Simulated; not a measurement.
# Pb2Lu2Cl, PBE0: a self-consistent calculation at fixed positions

Program: an electronic-structure code (development build), plane waves with its own PAW datasets. The cell is a known structure type with other elements put in, at an estimated volume. It was generated, and needn't be a real material.

## Input

Lengths are in Å, energies in eV and positions fractional. Keys for the starting density, mixing and convergence are left out.

```yaml
crystal:
  lattice:
    - [0.0, 4.318436, 0.0]
    - [4.318436, 0.0, 0.0]
    - [2.159218, 2.159218, -7.178985]
  atoms:
    - { symbol: Pb, position: [0.15, 0.15, 0.7] }
    - { symbol: Pb, position: [0.85, 0.85, 0.3] }
    - { symbol: Lu, position: [0.75, 0.25, 0.5] }
    - { symbol: Lu, position: [0.25, 0.75, 0.5] }
    - { symbol: Cl, position: [0.5, 0.5, 0.0] }
kpoints:
  mp_grid: { grid: [3, 3, 2], shift: [0, 0, 0] }
magnetization:
  spin_polarized: false
scf:
  occupations: { method: fermi_dirac }
hamiltonian:
  pseudopotentials: { kind: paw }
  xc: pbe0
basis:
  ecutwfc: 420
```

## Result

The hybrid ran on the mesh above. Its free energy and density were then corrected to a 4×4×3 mesh, by adding the change that a PBE run showed between the two meshes.

- Free energy: -54345.7067 eV per cell, -10869.1413 eV per atom (its zero depends on the PAW datasets)
- Valence electrons: 85
- k-points at the start of the run: 8
- Spin: not polarised

Electrons near each atom are the smooth valence density's integral over a sphere (radii in Å: Pb 1.40, Lu 1.40, Cl 1.28). The spheres may overlap, only waves up to 11 Å⁻¹ are summed, and the values aren't ionic charges.

| Atom | Electrons |
|---|---|
| Pb 1 | 12.51 |
| Pb 2 | 12.51 |
| Lu 3 | 23.56 |
| Lu 4 | 23.56 |
| Cl 5 | 6.11 |

Long-wave Fourier components of the smooth valence density, as its integral over the cell times exp(-iG·r), in electrons:

| h k l | d, Å | Re | Im |
|---|---|---|---|
| 0 0 1 | 7.179 | -47.3 | 0.00 |
| 0 1 0 | 4.135 | 6.41 | 0.00 |
| 0 1 1 | 4.135 | 6.41 | 0.00 |
| 1 0 0 | 4.135 | 6.41 | 0.00 |
| 1 0 1 | 4.135 | 6.41 | 0.00 |
| 0 0 2 | 3.590 | 28.3 | 0.00 |
| 0 1 2 | 3.206 | -19.1 | 0.00 |
| 0 1 -1 | 3.206 | -19.1 | 0.00 |
| 1 0 2 | 3.206 | -19.1 | 0.00 |
| 1 0 -1 | 3.206 | -19.1 | 0.00 |
| 1 1 1 | 3.054 | -15.8 | 0.00 |
| 1 -1 0 | 3.054 | -15.8 | 0.00 |
| 1 1 0 | 2.810 | 31.8 | 0.00 |
| 1 1 2 | 2.810 | 31.7 | 0.00 |

This state isn't known to be the ground state.
